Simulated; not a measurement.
# TmPd2Si2, r2SCAN +U: a self-consistent calculation at fixed positions

Program: an electronic-structure code (development build), plane waves with its own PAW datasets. The cell is strained, with displaced atoms. It was generated, and needn't be a real material.

## Input

Lengths are in Å, energies in eV and positions fractional. Keys for the starting density, mixing and convergence are left out.

```yaml
crystal:
  lattice:
    - [-0.021693, 4.19914, -0.047481]
    - [4.185049, -0.021693, 0.0138]
    - [2.065039, 2.145972, -4.959954]
  atoms:
    - { symbol: Tm, position: [0.994917, 0.007391, 0.998407] }
    - { symbol: Pd, position: [0.759667, 0.24582, 0.496952] }
    - { symbol: Pd, position: [0.251601, 0.741254, 0.500566] }
    - { symbol: Si, position: [0.376166, 0.373519, 0.254555] }
    - { symbol: Si, position: [0.632988, 0.615888, 0.74798] }
kpoints:
  mp_grid: { grid: [5, 5, 4], shift: [0.0, 0.0, 0.0] }
magnetization:
  spin_polarized: false
scf:
  occupations: { method: fermi_dirac }
hamiltonian:
  pseudopotentials: { kind: paw }
  xc: r2scan
  hubbard:
    projectors: all-electron-ortho-atomic
    sites: [{ species: Pd, l: d, u_eff: 2.53 }]
basis:
  ecutwfc: 500
```

## Result

- Free energy: -28174.3737 eV per cell, -5634.8747 eV per atom (its zero depends on the PAW datasets)
- Energy extrapolated to zero smearing: -28174.1961 eV per cell
- Valence electrons: 67
- k-points at the start of the run: 51
- Spin: not polarised

Electrons near each atom are the smooth valence density's integral over a sphere (radii in Å: Tm 1.40, Pd 1.40, Si 1.40). The spheres may overlap, only waves up to 11 Å⁻¹ are summed, and the values aren't ionic charges.

| Atom | Electrons |
|---|---|
| Tm 1 | 20.79 |
| Pd 2 | 17.67 |
| Pd 3 | 17.67 |
| Si 4 | 3.65 |
| Si 5 | 3.63 |

Eigenvalues of the Hubbard occupation matrices (for one spin):

- Pd 2 4d: 0.92 0.93 0.93 0.95 0.95
- Pd 3 4d: 0.92 0.93 0.93 0.95 0.95

Long-wave Fourier components of the smooth valence density, as its integral over the cell times exp(-iG·r), in electrons:

| h k l | d, Å | Re | Im |
|---|---|---|---|
| 0 0 1 | 4.942 | -11.1 | -0.04 |
| 1 0 1 | 3.896 | 14.8 | 0.87 |
| 0 1 0 | 3.863 | 14.7 | -0.94 |
| 0 1 1 | 3.845 | 15.4 | -0.72 |
| 1 0 0 | 3.833 | 15.9 | 0.62 |
| 1 -1 0 | 2.979 | -5.54 | 2.88 |
| 1 1 1 | 2.949 | -5.51 | -0.38 |
| 1 0 2 | 2.621 | 15.4 | 0.71 |
| 0 1 -1 | 2.597 | 15.7 | -0.76 |
| 0 1 2 | 2.581 | 15.4 | -0.36 |
| 1 -1 1 | 2.575 | 34.6 | -0.13 |
| 1 0 -1 | 2.564 | 14.3 | 0.33 |
| 1 1 2 | 2.545 | 34.3 | 0.50 |
| 1 -1 -1 | 2.528 | 34.0 | -0.71 |

This state isn't known to be the ground state.
